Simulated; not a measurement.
# Zr2Pb4P5, PBE: a self-consistent calculation at fixed positions

Program: an electronic-structure code (development build), plane waves with its own PAW datasets. The cell is a known structure type with other elements put in, then strained and with its atoms displaced. It was generated, and needn't be a real material.

## Input

Lengths are in Å, energies in eV and positions fractional. Keys for the starting density, mixing and convergence are left out.

```yaml
crystal:
  lattice:
    - [4.24559, -0.008393, 0.021168]
    - [-2.130063, 3.651509, 0.026117]
    - [-2.038237, 1.394108, 17.166178]
  atoms:
    - { symbol: Zr, position: [0.627081, 0.349265, 0.892602] }
    - { symbol: Pb, position: [0.207154, 0.844364, 0.524147] }
    - { symbol: Pb, position: [0.36657, 0.650384, 0.057565] }
    - { symbol: P, position: [0.001074, 0.986445, 0.00582] }
    - { symbol: P, position: [0.265005, 0.775284, 0.797958] }
    - { symbol: Pb, position: [0.064407, 0.888971, 0.219332] }
    - { symbol: Zr, position: [0.891085, 0.100418, 0.68451] }
    - { symbol: P, position: [0.533237, 0.502056, 0.584879] }
    - { symbol: P, position: [0.413331, 0.625691, 0.198752] }
    - { symbol: Pb, position: [0.435309, 0.547739, 0.341532] }
    - { symbol: P, position: [0.127587, 0.874414, 0.374156] }
kpoints:
  mp_grid: { grid: [5, 5, 1], shift: [0.5, 0.5, 0.0] }
magnetization:
  spin_polarized: false
scf:
  occupations: { method: fermi_dirac }
  lower_state_search: "off"
hamiltonian:
  pseudopotentials: { kind: paw }
  xc: pbe
basis:
  ecutwfc: 420
```

## Result

- Free energy: -59766.2940 eV per cell, -5433.2995 eV per atom (its zero depends on the PAW datasets)
- Energy extrapolated to zero smearing: -59766.1967 eV per cell
- Valence electrons: 105
- k-points at the start of the run: 13
- Spin: not polarised

Electrons near each atom are the smooth valence density's integral over a sphere (radii in Å: Zr 1.40, Pb 1.40, P 1.39). The spheres may overlap, only waves up to 11 Å⁻¹ are summed, and the values aren't ionic charges.

| Atom | Electrons |
|---|---|
| Zr 1 | 9.69 |
| Pb 2 | 12.16 |
| Pb 3 | 12.27 |
| P 4 | 4.55 |
| P 5 | 4.31 |
| Pb 6 | 12.43 |
| Zr 7 | 9.67 |
| P 8 | 4.55 |
| P 9 | 5.18 |
| Pb 10 | 12.42 |
| P 11 | 4.86 |

Long-wave Fourier components of the smooth valence density, as its integral over the cell times exp(-iG·r), in electrons:

| h k l | d, Å | Re | Im |
|---|---|---|---|
| 0 0 1 | 17.161 | -0.86 | -10.8 |
| 0 0 2 | 8.581 | -0.94 | -2.71 |
| 0 0 3 | 5.720 | 5.42 | 8.69 |
| 0 0 4 | 4.290 | 2.31 | -7.69 |
| 1 -1 -1 | 3.667 | -1.03 | 15.6 |
| 1 0 0 | 3.658 | -3.65 | -18.0 |
| 1 -1 0 | 3.638 | 6.77 | -1.30 |
| 0 1 0 | 3.632 | 0.10 | 19.4 |
| 0 1 1 | 3.621 | 10.9 | 1.62 |
| 1 0 -1 | 3.616 | 9.85 | 2.87 |
| 1 0 1 | 3.540 | -20.0 | 7.62 |
| 1 -1 -2 | 3.536 | -20.2 | -4.20 |
| 0 1 -1 | 3.490 | -22.9 | -8.34 |
| 1 -1 1 | 3.460 | -0.58 | -5.82 |

This state isn't known to be the ground state.
